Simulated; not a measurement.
# Ca2IBa, Hartree-Fock: a self-consistent calculation at fixed positions

Program: an electronic-structure code (development build), plane waves with its own PAW datasets. The cell is a known structure type with other elements put in, then strained and with its atoms displaced. It was generated, and needn't be a real material.

## Input

Lengths are in Å, energies in eV and positions fractional. Keys for the starting density, mixing and convergence are left out.

```yaml
crystal:
  lattice:
    - [4.67779, -0.002579, 0.017735]
    - [-2.341128, 4.052994, 0.013249]
    - [-2.309204, 1.395684, 8.080867]
  atoms:
    - { symbol: Ca, position: [0.243916, 0.754827, 0.711636] }
    - { symbol: Ca, position: [0.784628, 0.232046, 0.309122] }
    - { symbol: I, position: [0.985758, 0.983295, 0.980883] }
    - { symbol: Ba, position: [0.540201, 0.531765, 0.506616] }
kpoints:
  mp_grid: { grid: [3, 3, 1], shift: [0, 0, 0] }
magnetization:
  spin_polarized: false
scf:
  occupations: { method: fermi_dirac }
hamiltonian:
  pseudopotentials: { kind: paw }
  xc: hf
basis:
  ecutwfc: 420
```

## Result

The hybrid ran on the mesh above. Its free energy and density were then corrected to a 5×5×3 mesh, by adding the change that a PBE run showed between the two meshes.

- Free energy: -16927.2512 eV per cell, -4231.8128 eV per atom (its zero depends on the PAW datasets)
- Valence electrons: 47
- k-points at the start of the run: 5
- Spin: not polarised

Electrons near each atom are the smooth valence density's integral over a sphere (radii in Å: Ca 1.40, I 1.40, Ba 1.40). The spheres may overlap, only waves up to 11 Å⁻¹ are summed, and the values aren't ionic charges.

| Atom | Electrons |
|---|---|
| Ca 1 | 8.33 |
| Ca 2 | 8.33 |
| I 3 | 15.09 |
| Ba 4 | 7.52 |

Long-wave Fourier components of the smooth valence density, as its integral over the cell times exp(-iG·r), in electrons:

| h k l | d, Å | Re | Im |
|---|---|---|---|
| 0 0 1 | 8.082 | 1.59 | 2.55 |
| 0 0 2 | 4.041 | 6.91 | 3.97 |
| 1 0 0 | 4.002 | 9.50 | 2.12 |
| 1 -1 -1 | 3.997 | 9.02 | -1.71 |
| 0 1 0 | 3.989 | 8.68 | 2.31 |
| 0 1 1 | 3.855 | 3.80 | 1.90 |
| 1 -1 0 | 3.845 | 4.19 | 1.28 |
| 1 0 -1 | 3.827 | 3.95 | -1.08 |
| 1 0 1 | 3.386 | 25.2 | -0.46 |
| 1 -1 -2 | 3.368 | 25.3 | -2.68 |
| 0 1 -1 | 3.352 | 25.7 | 0.48 |
| 0 1 2 | 3.126 | 12.1 | 4.08 |
| 1 -1 1 | 3.112 | 12.2 | 0.34 |
| 1 0 -2 | 3.090 | 11.9 | -0.67 |

This state isn't known to be the ground state.
